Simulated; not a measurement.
# Zn6Sb4, revPBE: a self-consistent calculation at fixed positions

Program: an electronic-structure code (development build), plane waves with its own PAW datasets. The cell is a known structure type with other elements put in, at an estimated volume. It was generated, and needn't be a real material.

## Input

Lengths are in Å, energies in eV and positions fractional. Keys for the starting density, mixing and convergence are left out.

```yaml
crystal:
  lattice:
    - [6.220646, 0.0, 0.0]
    - [0.0, 6.220646, 0.0]
    - [0.0, 0.0, 6.220646]
  atoms:
    - { symbol: Zn, position: [0.0, 0.5, 0.5] }
    - { symbol: Zn, position: [0.0, 0.5, 0.0] }
    - { symbol: Zn, position: [0.5, 0.0, 0.5] }
    - { symbol: Zn, position: [0.0, 0.0, 0.5] }
    - { symbol: Zn, position: [0.5, 0.0, 0.0] }
    - { symbol: Zn, position: [0.5, 0.5, 0.0] }
    - { symbol: Sb, position: [0.25, 0.25, 0.25] }
    - { symbol: Sb, position: [0.25, 0.75, 0.75] }
    - { symbol: Sb, position: [0.75, 0.75, 0.25] }
    - { symbol: Sb, position: [0.75, 0.25, 0.75] }
kpoints:
  mp_grid: { grid: [3, 3, 3], shift: [0.0, 0.0, 0.0] }
magnetization:
  spin_polarized: false
scf:
  occupations: { method: cold, width: 0.1332 }
  lower_state_search: "off"
hamiltonian:
  pseudopotentials: { kind: paw }
  xc: revpbe
basis:
  ecutwfc: 420
```

## Result

- Free energy: -45898.5367 eV per cell, -4589.8537 eV per atom (its zero depends on the PAW datasets)
- Energy extrapolated to zero smearing: -45898.5330 eV per cell
- Valence electrons: 132
- k-points at the start of the run: 4
- Spin: not polarised

Electrons near each atom are the smooth valence density's integral over a sphere (radii in Å: Zn 1.40, Sb 1.40). The spheres may overlap, only waves up to 11 Å⁻¹ are summed, and the values aren't ionic charges.

| Atom | Electrons |
|---|---|
| Zn 1 | 11.25 |
| Zn 2 | 11.25 |
| Zn 3 | 11.25 |
| Zn 4 | 11.25 |
| Zn 5 | 11.25 |
| Zn 6 | 11.25 |
| Sb 7 | 13.17 |
| Sb 8 | 13.17 |
| Sb 9 | 13.17 |
| Sb 10 | 13.17 |

Long-wave Fourier components of the smooth valence density, as its integral over the cell times exp(-iG·r), in electrons:

| h k l | d, Å | Re | Im |
|---|---|---|---|
| 0 1 1 | 4.399 | -19.7 | 0.00 |
| 0 1 -1 | 4.399 | -19.7 | 0.00 |
| 1 0 1 | 4.399 | -19.7 | 0.00 |
| 1 0 -1 | 4.399 | -19.7 | 0.00 |
| 1 1 0 | 4.399 | -19.7 | 0.00 |
| 1 -1 0 | 4.399 | -19.7 | 0.00 |
| 1 1 1 | 3.591 | 0.00 | 40.7 |
| 1 1 -1 | 3.591 | 0.00 | -40.7 |
| 1 -1 1 | 3.591 | 0.00 | -40.7 |
| 1 -1 -1 | 3.591 | 0.00 | 40.7 |
| 0 0 2 | 3.110 | 14.9 | 0.00 |
| 0 2 0 | 3.110 | 14.9 | 0.00 |
| 2 0 0 | 3.110 | 14.9 | 0.00 |
| 1 1 2 | 2.540 | -15.2 | 0.00 |

This state isn't known to be the ground state.
